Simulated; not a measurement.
# PO3H4, BLYP: a self-consistent calculation at fixed positions

Program: an electronic-structure code (development build), plane waves with its own PAW datasets. The system is an isolated atom, molecule or cluster in a periodic box.

## Input

Lengths are in Å, energies in eV and positions fractional. Keys for the starting density, mixing and convergence are left out.

```yaml
crystal:
  lattice:
    - [12.431136, 0.0, 0.0]
    - [0.0, 12.431136, 0.0]
    - [0.0, 0.0, 12.431136]
  atoms:
    - { symbol: P, position: [0.5, 0.5, 0.5] }
    - { symbol: O, position: [0.628319909, 0.5, 0.552715976] }
    - { symbol: H, position: [0.647904776, 0.5, 0.628248054] }
    - { symbol: H, position: [0.695346941, 0.5, 0.512765522] }
    - { symbol: O, position: [0.435840046, 0.611128301, 0.552715976] }
    - { symbol: H, position: [0.426047612, 0.628089293, 0.628248054] }
    - { symbol: H, position: [0.402326529, 0.669175414, 0.512765522] }
    - { symbol: O, position: [0.442703157, 0.400758957, 0.547077013] }
kpoints:
  mp_grid: { grid: [1, 1, 1], shift: [0.0, 0.0, 0.0] }
magnetization:
  spin_polarized: false
scf:
  occupations: { method: fermi_dirac }
  lower_state_search: "off"
hamiltonian:
  pseudopotentials: { kind: paw }
  xc: blyp
total_charge: -1
basis:
  ecutwfc: 420
```

## Result

- Free energy: -2528.1848 eV per cell, -316.0231 eV per atom (its zero depends on the PAW datasets)
- Energy extrapolated to zero smearing: -2528.0955 eV per cell
- Valence electrons: 28
- k-points at the start of the run: 1
- Spin: not polarised

Electrons near each atom are the smooth valence density's integral over a sphere (radii in Å: P 1.39, O 0.95, H 0.66). The spheres may overlap, only waves up to 11 Å⁻¹ are summed, and the values aren't ionic charges.

| Atom | Electrons |
|---|---|
| P 1 | 6.76 |
| O 2 | 6.10 |
| H 3 | 1.02 |
| H 4 | 1.02 |
| O 5 | 6.10 |
| H 6 | 1.02 |
| H 7 | 1.02 |
| O 8 | 5.76 |

Long-wave Fourier components of the smooth valence density, as its integral over the cell times exp(-iG·r), in electrons:

| h k l | d, Å | Re | Im |
|---|---|---|---|
| 0 0 1 | 12.431 | -25.1 | 7.30 |
| 0 1 0 | 12.431 | -23.2 | 1.86 |
| 1 0 0 | 12.431 | -22.5 | 0.47 |
| 0 1 1 | 8.790 | 20.3 | -7.33 |
| 0 1 -1 | 8.790 | 21.8 | 4.57 |
| 1 0 1 | 8.790 | 20.2 | -5.99 |
| 1 0 -1 | 8.790 | 20.7 | 5.44 |
| 1 1 0 | 8.790 | 19.6 | -3.21 |
| 1 -1 0 | 8.790 | 17.7 | -0.49 |
| 1 1 1 | 7.177 | -16.6 | 7.49 |
| 1 1 -1 | 7.177 | -19.1 | -2.40 |
| 1 -1 1 | 7.177 | -16.2 | 4.77 |
| 1 -1 -1 | 7.177 | -16.3 | -3.77 |
| 0 0 2 | 6.216 | 18.9 | -11.9 |

This state isn't known to be the ground state.
